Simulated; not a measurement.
# K2PdCl6, B3LYP: a self-consistent calculation at fixed positions

Program: an electronic-structure code (development build), plane waves with its own PAW datasets. The cell is a known structure type with other elements put in, at an estimated volume. It was generated, and needn't be a real material.

## Input

Lengths are in Å, energies in eV and positions fractional. Keys for the starting density, mixing and convergence are left out.

```yaml
crystal:
  lattice:
    - [0.0, 4.949574, 4.949574]
    - [4.949574, 0.0, 4.949574]
    - [4.949574, 4.949574, 0.0]
  atoms:
    - { symbol: K, position: [0.25, 0.25, 0.25] }
    - { symbol: K, position: [0.75, 0.75, 0.75] }
    - { symbol: Pd, position: [0.0, 0.0, 0.0] }
    - { symbol: Cl, position: [0.756, 0.244, 0.244] }
    - { symbol: Cl, position: [0.244, 0.756, 0.244] }
    - { symbol: Cl, position: [0.244, 0.756, 0.756] }
    - { symbol: Cl, position: [0.756, 0.244, 0.756] }
    - { symbol: Cl, position: [0.244, 0.244, 0.756] }
    - { symbol: Cl, position: [0.756, 0.756, 0.244] }
kpoints:
  mp_grid: { grid: [2, 2, 2], shift: [0, 0, 0] }
magnetization:
  spin_polarized: false
scf:
  occupations: { method: gaussian, width: 0.0639 }
hamiltonian:
  pseudopotentials: { kind: paw }
  xc: b3lyp
basis:
  ecutwfc: 420
```

## Result

The hybrid ran on the mesh above. Its free energy and density were then corrected to a 3×3×3 mesh, by adding the change that a BLYP run showed between the two meshes.

- Free energy: -16593.1745 eV per cell, -1843.6861 eV per atom (its zero depends on the PAW datasets)
- Valence electrons: 78
- k-points at the start of the run: 3
- Spin: not polarised

Electrons near each atom are the smooth valence density's integral over a sphere (radii in Å: K 1.40, Pd 1.40, Cl 1.28). The spheres may overlap, only waves up to 11 Å⁻¹ are summed, and the values aren't ionic charges.

| Atom | Electrons |
|---|---|
| K 1 | 7.78 |
| K 2 | 7.78 |
| Pd 3 | 17.16 |
| Cl 4 | 6.16 |
| Cl 5 | 6.16 |
| Cl 6 | 6.16 |
| Cl 7 | 6.16 |
| Cl 8 | 6.16 |
| Cl 9 | 6.16 |

Long-wave Fourier components of the smooth valence density, as its integral over the cell times exp(-iG·r), in electrons:

| h k l | d, Å | Re | Im |
|---|---|---|---|
| 0 0 1 | 5.715 | 16.9 | 0.00 |
| 0 1 0 | 5.715 | 16.9 | 0.00 |
| 1 0 0 | 5.715 | 16.9 | 0.00 |
| 1 1 1 | 5.715 | 16.9 | 0.00 |
| 0 1 1 | 4.950 | 12.0 | 0.00 |
| 1 0 1 | 4.950 | 12.0 | 0.00 |
| 1 1 0 | 4.950 | 12.0 | 0.00 |
| 0 1 -1 | 3.500 | 15.5 | 0.00 |
| 1 0 -1 | 3.500 | 15.5 | 0.00 |
| 1 1 2 | 3.500 | 15.5 | 0.00 |
| 1 2 1 | 3.500 | 15.5 | 0.00 |
| 1 -1 0 | 3.500 | 15.5 | 0.00 |
| 2 1 1 | 3.500 | 15.5 | 0.00 |
| 0 1 2 | 2.985 | 11.2 | 0.00 |

This state isn't known to be the ground state.
